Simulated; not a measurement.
# Sb4S8Bi4, r2SCAN: a self-consistent calculation at fixed positions

Program: an electronic-structure code (development build), plane waves with its own PAW datasets. The cell is a known structure type with other elements put in, at an estimated volume. It was generated, and needn't be a real material.

## Input

Lengths are in Å, energies in eV and positions fractional. Keys for the starting density, mixing and convergence are left out.

```yaml
crystal:
  lattice:
    - [8.891149, 0.0, 0.0]
    - [0.0, 3.986761, 0.0]
    - [4.288255, 0.0, 11.537232]
  atoms:
    - { symbol: Sb, position: [0.581, 0.241, 0.6113] }
    - { symbol: Sb, position: [0.419, 0.741, 0.3887] }
    - { symbol: Sb, position: [0.1878, 0.246, 0.8875] }
    - { symbol: Sb, position: [0.8122, 0.746, 0.1125] }
    - { symbol: S, position: [0.6053, 0.249, 0.1184] }
    - { symbol: S, position: [0.3947, 0.749, 0.8816] }
    - { symbol: Bi, position: [0.0538, 0.2377, 0.6449] }
    - { symbol: Bi, position: [0.9462, 0.7377, 0.3551] }
    - { symbol: S, position: [0.6558, 0.241, 0.3949] }
    - { symbol: S, position: [0.3442, 0.741, 0.6051] }
    - { symbol: Bi, position: [0.6852, 0.25, 0.8595] }
    - { symbol: Bi, position: [0.3148, 0.75, 0.1405] }
    - { symbol: S, position: [0.2085, 0.245, 0.3921] }
    - { symbol: S, position: [0.7915, 0.745, 0.6079] }
    - { symbol: S, position: [0.0613, 0.242, 0.1041] }
    - { symbol: S, position: [0.9387, 0.742, 0.8959] }
kpoints:
  mp_grid: { grid: [2, 5, 2], shift: [0.5, 0.0, 0.5] }
magnetization:
  spin_polarized: false
scf:
  occupations: { method: fermi_dirac, width: 0.0629 }
  lower_state_search: "off"
hamiltonian:
  pseudopotentials: { kind: paw }
  xc: r2scan
basis:
  ecutwfc: 500
```

## Result

- Free energy: -82887.3118 eV per cell, -5180.4570 eV per atom (its zero depends on the PAW datasets)
- Energy extrapolated to zero smearing: -82887.2679 eV per cell
- Valence electrons: 168
- k-points at the start of the run: 6
- Spin: not polarised

Electrons near each atom are the smooth valence density's integral over a sphere (radii in Å: Sb 1.40, S 1.32, Bi 1.40). The spheres may overlap, only waves up to 11 Å⁻¹ are summed, and the values aren't ionic charges.

| Atom | Electrons |
|---|---|
| Sb 1 | 12.91 |
| Sb 2 | 12.91 |
| Sb 3 | 12.92 |
| Sb 4 | 12.92 |
| S 5 | 5.20 |
| S 6 | 5.20 |
| Bi 7 | 12.61 |
| Bi 8 | 12.61 |
| S 9 | 5.23 |
| S 10 | 5.23 |
| Bi 11 | 12.60 |
| Bi 12 | 12.60 |
| S 13 | 5.19 |
| S 14 | 5.19 |
| S 15 | 5.24 |
| S 16 | 5.24 |

Long-wave Fourier components of the smooth valence density, as its integral over the cell times exp(-iG·r), in electrons:

| h k l | d, Å | Re | Im |
|---|---|---|---|
| 0 0 1 | 11.537 | 0.03 | 0.00 |
| 1 0 0 | 8.334 | -0.42 | 0.00 |
| 1 0 1 | 8.258 | 4.81 | 0.00 |
| 1 0 -1 | 5.856 | 10.5 | 0.00 |
| 1 0 2 | 5.778 | 3.62 | 0.00 |
| 0 0 2 | 5.769 | 5.07 | 0.00 |
| 2 0 1 | 4.445 | 2.52 | 0.00 |
| 2 0 0 | 4.167 | -4.27 | 0.00 |
| 2 0 2 | 4.129 | -5.07 | 0.00 |
| 1 0 -2 | 4.119 | -12.6 | 0.00 |
| 1 0 3 | 4.073 | 13.1 | 0.00 |
| 0 0 3 | 3.846 | -0.75 | 0.00 |
| 0 1 1 | 3.768 | 38.7 | 1.63 |
| 0 1 -1 | 3.768 | -38.7 | -1.63 |

This state isn't known to be the ground state.
